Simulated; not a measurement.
# Ba2O6Mn2, r2SCAN +U: a self-consistent calculation at fixed positions

Program: an electronic-structure code (development build), plane waves with its own PAW datasets. The cell is a slab in vacuum. It was generated, and needn't be a real material.

## Input

Lengths are in Å, energies in eV and positions fractional. Keys for the starting density, mixing and convergence are left out.

```yaml
crystal:
  lattice:
    - [5.769059, 0.0, 0.0]
    - [0.013329, -4.825075, 0.0]
    - [0.0, 0.0, 21.1771913]
  atoms:
    - { symbol: Ba, position: [0.961224, 0.756526, 0.53469992] }
    - { symbol: Ba, position: [0.440468, 0.284137, 0.44059273] }
    - { symbol: O, position: [0.941327, 0.238419, 0.4403923] }
    - { symbol: O, position: [0.718333, 0.718167, 0.40137523] }
    - { symbol: O, position: [0.2195, 0.258195, 0.56688276] }
    - { symbol: O, position: [0.430933, 0.772081, 0.50991201] }
    - { symbol: O, position: [0.738038, 0.251725, 0.55389942] }
    - { symbol: O, position: [0.166083, 0.726354, 0.41154536] }
    - { symbol: Mn, position: [0.444218, 0.037864, 0.59862477], spin: 4.5 }
    - { symbol: Mn, position: [0.478943, 0.503982, 0.59564656], spin: -4.5 }
kpoints:
  mp_grid: { grid: [3, 4, 1], shift: [0.0, 0.0, 0.0] }
magnetization:
  spin_polarized: true
scf:
  occupations: { method: fermi_dirac }
hamiltonian:
  pseudopotentials: { kind: paw }
  xc: r2scan
  hubbard:
    projectors: all-electron-ortho-atomic
    sites: [{ species: Mn, l: d, u_eff: 6.05 }]
efield:
  axis: 3
  dipole_correction: true
  amplitude: -0.266
basis:
  ecutwfc: 500
```

## Result

- Free energy: -23138.5534 eV per cell, -2313.8553 eV per atom (its zero depends on the PAW datasets)
- Energy extrapolated to zero smearing: -23138.5020 eV per cell
- Valence electrons: 86
- k-points at the start of the run: 7
- Spin: collinear
- Total spin moment of the cell: about 4.0 μB

Electrons near each atom are the smooth valence density's integral over a sphere (radii in Å: Ba 1.40, O 0.95, Mn 1.40). The spheres may overlap, only waves up to 11 Å⁻¹ are summed, and the values aren't ionic charges. The spin moments are the program's own, from other spheres that don't overlap.

| Atom | Electrons | Spin moment, μB |
|---|---|---|
| Ba 1 | 7.34 | -0.01 |
| Ba 2 | 7.33 | -0.01 |
| O 3 | 5.21 | 1.44 |
| O 4 | 5.21 | 1.46 |
| O 5 | 5.73 | -0.05 |
| O 6 | 5.56 | 0.14 |
| O 7 | 5.58 | 0.04 |
| O 8 | 5.25 | 1.35 |
| Mn 9 | 14.62 | 3.65 |
| Mn 10 | 14.32 | -3.97 |

Long-wave Fourier components of the smooth valence density, as its integral over the cell times exp(-iG·r), in electrons:

| h k l | d, Å | Re | Im |
|---|---|---|---|
| 0 0 1 | 21.177 | -75.5 | 11.6 |
| 0 0 2 | 10.589 | 48.0 | -18.8 |
| 0 0 3 | 7.059 | -13.6 | 19.5 |
| 1 0 0 | 5.769 | -22.7 | -6.80 |
| 1 0 1 | 5.566 | 22.6 | -7.72 |
| 1 0 -1 | 5.566 | 14.2 | 19.2 |
| 0 0 4 | 5.294 | -16.1 | -14.4 |
| 1 0 2 | 5.066 | -13.8 | 18.5 |
| 1 0 -2 | 5.066 | -0.84 | -24.3 |
| 0 1 0 | 4.825 | -2.50 | -2.92 |
| 0 1 1 | 4.705 | 7.88 | 4.06 |
| 0 1 -1 | 4.705 | -3.65 | 1.52 |
| 1 0 3 | 4.467 | 0.29 | -21.4 |
| 1 0 -3 | 4.467 | -11.4 | 20.4 |

This state isn't known to be the ground state.
